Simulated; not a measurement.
# SrBi2O6, r2SCAN with spin-orbit coupling: a self-consistent calculation at fixed positions

Program: an electronic-structure code (development build), plane waves with its own PAW datasets. The cell is strained, with displaced atoms. It was generated, and needn't be a real material.

## Input

Lengths are in Å, energies in eV and positions fractional. Keys for the starting density, mixing and convergence are left out.

```yaml
crystal:
  lattice:
    - [2.729669, 4.635743, -0.115332]
    - [-2.743781, 4.643891, 0.012482]
    - [-0.123186, -0.057231, 5.42463]
  atoms:
    - { symbol: Sr, position: [0.990775, 0.991268, 0.010086] }
    - { symbol: Bi, position: [0.321216, 0.357872, 0.479064] }
    - { symbol: Bi, position: [0.663942, 0.653555, 0.489174] }
    - { symbol: O, position: [0.608823, 0.393274, 0.272813] }
    - { symbol: O, position: [0.997536, 0.642212, 0.282059] }
    - { symbol: O, position: [0.365494, 0.973712, 0.267381] }
    - { symbol: O, position: [0.991766, 0.387838, 0.732926] }
    - { symbol: O, position: [0.384418, 0.618076, 0.704149] }
    - { symbol: O, position: [0.649283, 0.994661, 0.737432] }
kpoints:
  mp_grid: { grid: [4, 4, 4], shift: [0.0, 0.5, 0.0] }
magnetization:
  noncollinear: true
  spin_orbit: true
scf:
  occupations: { method: fermi_dirac }
hamiltonian:
  pseudopotentials: { kind: paw_fr }
  xc: r2scan
total_charge: 1
basis:
  ecutwfc: 500
```

## Result

- Free energy: -31718.3460 eV per cell, -3524.2607 eV per atom (its zero depends on the PAW datasets)
- Energy extrapolated to zero smearing: -31718.2188 eV per cell
- Valence electrons: 75
- k-points at the start of the run: 32
- Spin: spinor wavefunctions, with every site's spin moment under 0.01 μB

Electrons near each atom are the smooth valence density's integral over a sphere (radii in Å: Sr 1.40, Bi 1.40, O 0.95). The spheres may overlap, only waves up to 11 Å⁻¹ are summed, and the values aren't ionic charges.

| Atom | Electrons |
|---|---|
| Sr 1 | 8.05 |
| Bi 2 | 13.20 |
| Bi 3 | 13.34 |
| O 4 | 5.75 |
| O 5 | 5.74 |
| O 6 | 5.61 |
| O 7 | 5.57 |
| O 8 | 5.70 |
| O 9 | 5.50 |

Long-wave Fourier components of the smooth valence density, as its integral over the cell times exp(-iG·r), in electrons:

| h k l | d, Å | Re | Im |
|---|---|---|---|
| 0 0 1 | 5.419 | -20.8 | -2.86 |
| 0 1 0 | 4.719 | -11.2 | 2.95 |
| 1 0 0 | 4.704 | -7.65 | 0.41 |
| 1 1 0 | 4.639 | -5.06 | 0.64 |
| 1 0 -1 | 3.645 | 17.1 | 0.09 |
| 0 1 1 | 3.611 | 19.1 | -0.73 |
| 1 1 -1 | 3.563 | 12.9 | 1.16 |
| 0 1 -1 | 3.509 | 16.8 | -1.59 |
| 1 1 1 | 3.487 | 11.9 | -0.10 |
| 1 0 1 | 3.466 | 12.3 | 2.29 |
| 1 -1 0 | 2.735 | 7.85 | 1.17 |
| 0 0 2 | 2.710 | -5.65 | 2.16 |
| 1 2 0 | 2.696 | 6.65 | -0.03 |
| 2 1 0 | 2.688 | 3.58 | 1.66 |

A later search on this cell and these settings reached a lower state, so the state above isn't the ground state.
